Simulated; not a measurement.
# Cl, r2SCAN: a self-consistent calculation at fixed positions

Program: an electronic-structure code (development build), plane waves with its own PAW datasets. The system is an isolated atom, molecule or cluster in a periodic box.

## Input

Lengths are in Å, energies in eV and positions fractional. Keys for the starting density, mixing and convergence are left out.

```yaml
crystal:
  lattice:
    - [10.583244, 0.0, 0.0]
    - [0.0, 9.987913, 0.0]
    - [0.0, 0.0, 8.699699]
  atoms:
    - { symbol: Cl, position: [0.451795, 0.357476, 0.815881] }
kpoints:
  mp_grid: { grid: [1, 1, 1], shift: [0.0, 0.0, 0.0] }
magnetization:
  spin_polarized: false
scf:
  occupations: { method: gaussian, width: 0.065 }
  lower_state_search: "off"
hamiltonian:
  pseudopotentials: { kind: paw }
  xc: r2scan
basis:
  ecutwfc: 500
```

## Result

- Free energy: -1081.6330 eV per cell, -1081.6330 eV per atom (its zero depends on the PAW datasets)
- Energy extrapolated to zero smearing: -1081.5985 eV per cell
- Valence electrons: 7
- k-points at the start of the run: 1
- Spin: not polarised

Electrons near each atom are the smooth valence density's integral over a sphere (radii in Å: Cl 1.28). The spheres may overlap, only waves up to 11 Å⁻¹ are summed, and the values aren't ionic charges.

| Atom | Electrons |
|---|---|
| Cl 1 | 5.83 |

Long-wave Fourier components of the smooth valence density, as its integral over the cell times exp(-iG·r), in electrons:

| h k l | d, Å | Re | Im |
|---|---|---|---|
| 1 0 0 | 10.583 | -6.29 | -1.97 |
| 0 1 0 | 9.988 | -4.09 | -5.11 |
| 0 0 1 | 8.700 | 2.58 | 5.86 |
| 1 1 0 | 7.264 | 2.24 | 5.74 |
| 1 -1 0 | 7.264 | 5.11 | -3.44 |
| 1 0 1 | 6.721 | -0.67 | -5.99 |
| 1 0 -1 | 6.721 | -3.96 | 4.55 |
| 0 1 1 | 6.560 | 2.77 | -5.31 |
| 0 1 -1 | 6.560 | -5.78 | 1.55 |
| 1 1 1 | 5.576 | -3.99 | 3.99 |
| 1 1 -1 | 5.576 | 5.64 | 0.23 |
| 1 -1 1 | 5.576 | 4.77 | 3.02 |
| 1 -1 -1 | 5.576 | -1.00 | -5.55 |
| 2 0 0 | 5.292 | 4.53 | 3.14 |

This state isn't known to be the ground state.
